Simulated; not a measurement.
# BiCa3O, PBE with spin-orbit coupling: a self-consistent calculation at fixed positions

Program: an electronic-structure code (development build), plane waves with its own PAW datasets. The cell is a crystal's, with a point defect. It was generated, and needn't be a real material.

## Input

Lengths are in Å, energies in eV and positions fractional. Keys for the starting density, mixing and convergence are left out.

```yaml
crystal:
  lattice:
    - [4.805759, -0.052325, 0.00987]
    - [-0.052325, 4.863908, 0.095981]
    - [0.00987, 0.095981, 4.796681]
  atoms:
    - { symbol: Bi, position: [0.516635, 0.508308, 0.522643] }
    - { symbol: Ca, position: [0.497599, 0.99784, 0.997434] }
    - { symbol: Ca, position: [0.996235, 0.501152, 0.019381] }
    - { symbol: Ca, position: [0.996837, 0.952002, 0.520426] }
    - { symbol: O, position: [0.020269, 0.030592, 0.002031] }
kpoints:
  mp_grid: { grid: [4, 4, 4], shift: [0.5, 0.0, 0.0] }
magnetization:
  noncollinear: true
  spin_orbit: true
scf:
  occupations: { method: fermi_dirac }
hamiltonian:
  pseudopotentials: { kind: paw_fr }
  xc: pbe
basis:
  ecutwfc: 420
```

## Result

- Free energy: -18461.3710 eV per cell, -3692.2742 eV per atom (its zero depends on the PAW datasets)
- Energy extrapolated to zero smearing: -18461.3148 eV per cell
- Valence electrons: 51
- k-points at the start of the run: 32
- Spin: spinor wavefunctions, with every site's spin moment under 0.01 μB

Electrons near each atom are the smooth valence density's integral over a sphere (radii in Å: Bi 1.40, Ca 1.40, O 0.95). The spheres may overlap, only waves up to 11 Å⁻¹ are summed, and the values aren't ionic charges.

| Atom | Electrons |
|---|---|
| Bi 1 | 13.06 |
| Ca 2 | 8.58 |
| Ca 3 | 8.58 |
| Ca 4 | 8.58 |
| O 5 | 5.64 |

Long-wave Fourier components of the smooth valence density, as its integral over the cell times exp(-iG·r), in electrons:

| h k l | d, Å | Re | Im |
|---|---|---|---|
| 0 1 0 | 4.860 | 1.07 | 1.99 |
| 1 0 0 | 4.805 | 1.50 | 0.73 |
| 0 0 1 | 4.794 | 1.63 | 1.76 |
| 0 1 1 | 3.483 | 7.70 | -2.89 |
| 1 -1 0 | 3.455 | 7.52 | -2.09 |
| 1 0 1 | 3.402 | 7.39 | -3.02 |
| 1 0 -1 | 3.386 | 7.62 | -0.25 |
| 1 1 0 | 3.380 | 6.96 | -1.29 |
| 0 1 -1 | 3.347 | 8.07 | -3.37 |
| 1 -1 -1 | 2.836 | -18.9 | -0.23 |
| 1 1 1 | 2.804 | -18.6 | 0.00 |
| 1 -1 1 | 2.770 | -18.0 | 4.09 |
| 1 1 -1 | 2.723 | -17.9 | -4.23 |
| 0 2 0 | 2.430 | 22.7 | 0.59 |

This state isn't known to be the ground state.
